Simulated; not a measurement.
# BaYCr2O5, r2SCAN +U: a self-consistent calculation at fixed positions

Program: an electronic-structure code (development build), plane waves with its own PAW datasets. The cell is a known structure type with other elements put in, at an estimated volume. It was generated, and needn't be a real material.

## Input

Lengths are in Å, energies in eV and positions fractional. Keys for the starting density, mixing and convergence are left out.

```yaml
crystal:
  lattice:
    - [3.938094, 0.0, 0.0]
    - [0.0, 3.938094, 0.0]
    - [0.0, 0.0, 7.590771]
  atoms:
    - { symbol: Ba, position: [0.0, 0.0, 0.0] }
    - { symbol: "Y", position: [0.0, 0.0, 0.5] }
    - { symbol: Cr, position: [0.5, 0.5, 0.2593], spin: 3.0 }
    - { symbol: Cr, position: [0.5, 0.5, 0.7407], spin: 3.0 }
    - { symbol: O, position: [0.5, 0.5, 0.0] }
    - { symbol: O, position: [0.0, 0.5, 0.3122] }
    - { symbol: O, position: [0.5, 0.0, 0.3122] }
    - { symbol: O, position: [0.0, 0.5, 0.6878] }
    - { symbol: O, position: [0.5, 0.0, 0.6878] }
kpoints:
  mp_grid: { grid: [5, 5, 3], shift: [0.5, 0.5, 0.5] }
magnetization:
  spin_polarized: true
scf:
  occupations: { method: gaussian, width: 0.0454 }
hamiltonian:
  pseudopotentials: { kind: paw }
  xc: r2scan
  hubbard:
    projectors: all-electron-ortho-atomic
    sites: [{ species: Cr, l: d, u_eff: 1.37 }]
    double_counting: amf
basis:
  ecutwfc: 500
```

## Result

- Free energy: -19445.5661 eV per cell, -2160.6185 eV per atom (its zero depends on the PAW datasets)
- Energy extrapolated to zero smearing: -19445.5650 eV per cell
- Valence electrons: 79
- k-points at the start of the run: 12
- Spin: collinear
- Total spin moment of the cell: about 6.9 μB

Electrons near each atom are the smooth valence density's integral over a sphere (radii in Å: Ba 1.40, Y 1.40, Cr 1.40, O 0.95). The spheres may overlap, only waves up to 11 Å⁻¹ are summed, and the values aren't ionic charges. The spin moments are the program's own, from other spheres that don't overlap.

| Atom | Electrons | Spin moment, μB |
|---|---|---|
| Ba 1 | 7.38 | 0.01 |
| Y 2 | 8.82 | 0.01 |
| Cr 3 | 13.81 | 2.60 |
| Cr 4 | 13.81 | 2.60 |
| O 5 | 5.75 | 0.08 |
| O 6 | 5.75 | 0.06 |
| O 7 | 5.75 | 0.06 |
| O 8 | 5.75 | 0.06 |
| O 9 | 5.75 | 0.06 |

Long-wave Fourier components of the smooth valence density, as its integral over the cell times exp(-iG·r), in electrons:

| h k l | d, Å | Re | Im |
|---|---|---|---|
| 0 0 1 | 7.591 | -5.83 | 0.00 |
| 0 1 0 | 3.938 | -14.8 | 0.00 |
| 1 0 0 | 3.938 | -14.8 | 0.00 |
| 0 0 2 | 3.795 | -18.9 | 0.00 |
| 0 1 1 | 3.496 | -5.54 | 0.00 |
| 0 1 -1 | 3.496 | -5.54 | 0.00 |
| 1 0 1 | 3.496 | -5.54 | 0.00 |
| 1 0 -1 | 3.496 | -5.54 | 0.00 |
| 1 1 0 | 2.785 | 12.5 | 0.00 |
| 1 -1 0 | 2.785 | 12.5 | 0.00 |
| 0 1 2 | 2.733 | 20.6 | 0.00 |
| 0 1 -2 | 2.733 | 20.6 | 0.00 |
| 1 0 2 | 2.733 | 20.6 | 0.00 |
| 1 0 -2 | 2.733 | 20.6 | 0.00 |

This state isn't known to be the ground state.
